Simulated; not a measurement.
# Ca3NP, r2SCAN: a self-consistent calculation at fixed positions

Program: an electronic-structure code (development build), plane waves with its own PAW datasets. The cell is strained, with displaced atoms. It was generated, and needn't be a real material.

## Input

Lengths are in Å, energies in eV and positions fractional. Keys for the starting density, mixing and convergence are left out.

```yaml
crystal:
  lattice:
    - [4.676299, -0.047683, 0.004729]
    - [-0.047683, 4.804716, -0.062965]
    - [0.004729, -0.062965, 4.623015]
  atoms:
    - { symbol: Ca, position: [0.996948, 0.49825, 0.495453] }
    - { symbol: Ca, position: [0.49133, 0.00379, 0.47954] }
    - { symbol: Ca, position: [0.467607, 0.50664, 0.004818] }
    - { symbol: "N", position: [0.49505, 0.487994, 0.521494] }
    - { symbol: P, position: [0.001454, 0.002058, 0.995051] }
kpoints:
  mp_grid: { grid: [4, 4, 4], shift: [0.0, 0.0, 0.0] }
magnetization:
  spin_polarized: false
scf:
  occupations: { method: fermi_dirac }
  lower_state_search: "off"
hamiltonian:
  pseudopotentials: { kind: paw }
  xc: r2scan
basis:
  ecutwfc: 500
```

## Result

- Free energy: -6614.9260 eV per cell, -1322.9852 eV per atom (its zero depends on the PAW datasets)
- Energy extrapolated to zero smearing: -6614.9258 eV per cell
- Valence electrons: 40
- k-points at the start of the run: 36
- Spin: not polarised

Electrons near each atom are the smooth valence density's integral over a sphere (radii in Å: Ca 1.40, N 1.02, P 1.39). The spheres may overlap, only waves up to 11 Å⁻¹ are summed, and the values aren't ionic charges.

| Atom | Electrons |
|---|---|
| Ca 1 | 8.59 |
| Ca 2 | 8.54 |
| Ca 3 | 8.62 |
| N 4 | 4.89 |
| P 5 | 4.34 |

Long-wave Fourier components of the smooth valence density, as its integral over the cell times exp(-iG·r), in electrons:

| h k l | d, Å | Re | Im |
|---|---|---|---|
| 0 1 0 | 4.803 | -8.64 | -0.35 |
| 1 0 0 | 4.676 | -8.45 | -1.97 |
| 0 0 1 | 4.622 | -8.49 | -0.66 |
| 1 -1 0 | 3.384 | 0.08 | 0.79 |
| 0 1 -1 | 3.376 | 0.21 | 1.64 |
| 1 1 0 | 3.317 | 0.07 | 0.98 |
| 1 0 1 | 3.290 | 0.09 | -0.60 |
| 0 1 1 | 3.287 | 0.16 | -0.15 |
| 1 0 -1 | 3.284 | 0.20 | -1.23 |
| 1 -1 1 | 2.757 | 13.6 | 3.02 |
| 1 1 -1 | 2.717 | 13.6 | -0.36 |
| 1 -1 -1 | 2.705 | 13.3 | 0.71 |
| 1 1 1 | 2.673 | 13.2 | 1.87 |
| 0 2 0 | 2.401 | 17.2 | -0.07 |

This state isn't known to be the ground state.
